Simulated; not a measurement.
# Pb2Ti2O6, r2SCAN: a self-consistent calculation at fixed positions

Program: an electronic-structure code (development build), plane waves with its own PAW datasets. The cell matches entry 2107530 of the Crystallography Open Database, at 0.971 times its volume per atom.

## Input

Lengths are in Å, energies in eV and positions fractional. Keys for the starting density, mixing and convergence are left out.

```yaml
crystal:
  lattice:
    - [3.92456548, 0.0, 0.0]
    - [0.0, 3.92456548, 0.0]
    - [0.0, 0.0, 7.84913095]
  atoms:
    - { symbol: Pb, position: [0.0, 0.0, 0.0] }
    - { symbol: Pb, position: [0.0, 0.0, 0.5] }
    - { symbol: Ti, position: [0.5, 0.5, 0.25] }
    - { symbol: Ti, position: [0.5, 0.5, 0.75] }
    - { symbol: O, position: [0.0, 0.5, 0.25] }
    - { symbol: O, position: [0.0, 0.5, 0.75] }
    - { symbol: O, position: [0.5, 0.0, 0.25] }
    - { symbol: O, position: [0.5, 0.0, 0.75] }
    - { symbol: O, position: [0.5, 0.5, 0.0] }
    - { symbol: O, position: [0.5, 0.5, 0.5] }
kpoints:
  mp_grid: { grid: [5, 5, 3], shift: [0.0, 0.0, 0.5] }
magnetization:
  spin_polarized: false
scf:
  occupations: { method: gaussian, width: 0.0271 }
hamiltonian:
  pseudopotentials: { kind: paw }
  xc: r2scan
basis:
  ecutwfc: 500
```

## Result

- Free energy: -32271.5178 eV per cell, -3227.1518 eV per atom (its zero depends on the PAW datasets)
- Energy extrapolated to zero smearing: -32271.5178 eV per cell
- Valence electrons: 88
- k-points at the start of the run: 12
- Spin: not polarised

Electrons near each atom are the smooth valence density's integral over a sphere (radii in Å: Pb 1.40, Ti 1.40, O 0.95). The spheres may overlap, only waves up to 11 Å⁻¹ are summed, and the values aren't ionic charges.

| Atom | Electrons |
|---|---|
| Pb 1 | 11.78 |
| Pb 2 | 11.78 |
| Ti 3 | 11.91 |
| Ti 4 | 11.91 |
| O 5 | 5.75 |
| O 6 | 5.75 |
| O 7 | 5.75 |
| O 8 | 5.75 |
| O 9 | 5.75 |
| O 10 | 5.75 |

Long-wave Fourier components of the smooth valence density, as its integral over the cell times exp(-iG·r), in electrons:

| h k l | d, Å | Re | Im |
|---|---|---|---|
| 0 1 0 | 3.925 | -8.70 | 0.00 |
| 1 0 0 | 3.925 | -8.70 | 0.00 |
| 0 0 2 | 3.925 | -8.70 | 0.00 |
| 1 1 0 | 2.775 | 18.5 | 0.00 |
| 1 -1 0 | 2.775 | 18.5 | 0.00 |
| 0 1 2 | 2.775 | 18.5 | 0.00 |
| 0 1 -2 | 2.775 | 18.5 | 0.00 |
| 1 0 2 | 2.775 | 18.5 | 0.00 |
| 1 0 -2 | 2.775 | 18.5 | 0.00 |
| 1 1 2 | 2.266 | 21.0 | 0.00 |
| 1 1 -2 | 2.266 | 21.0 | 0.00 |
| 1 -1 2 | 2.266 | 21.0 | 0.00 |
| 1 -1 -2 | 2.266 | 21.0 | 0.00 |
| 0 2 0 | 1.962 | 35.4 | 0.00 |

This state isn't known to be the ground state.
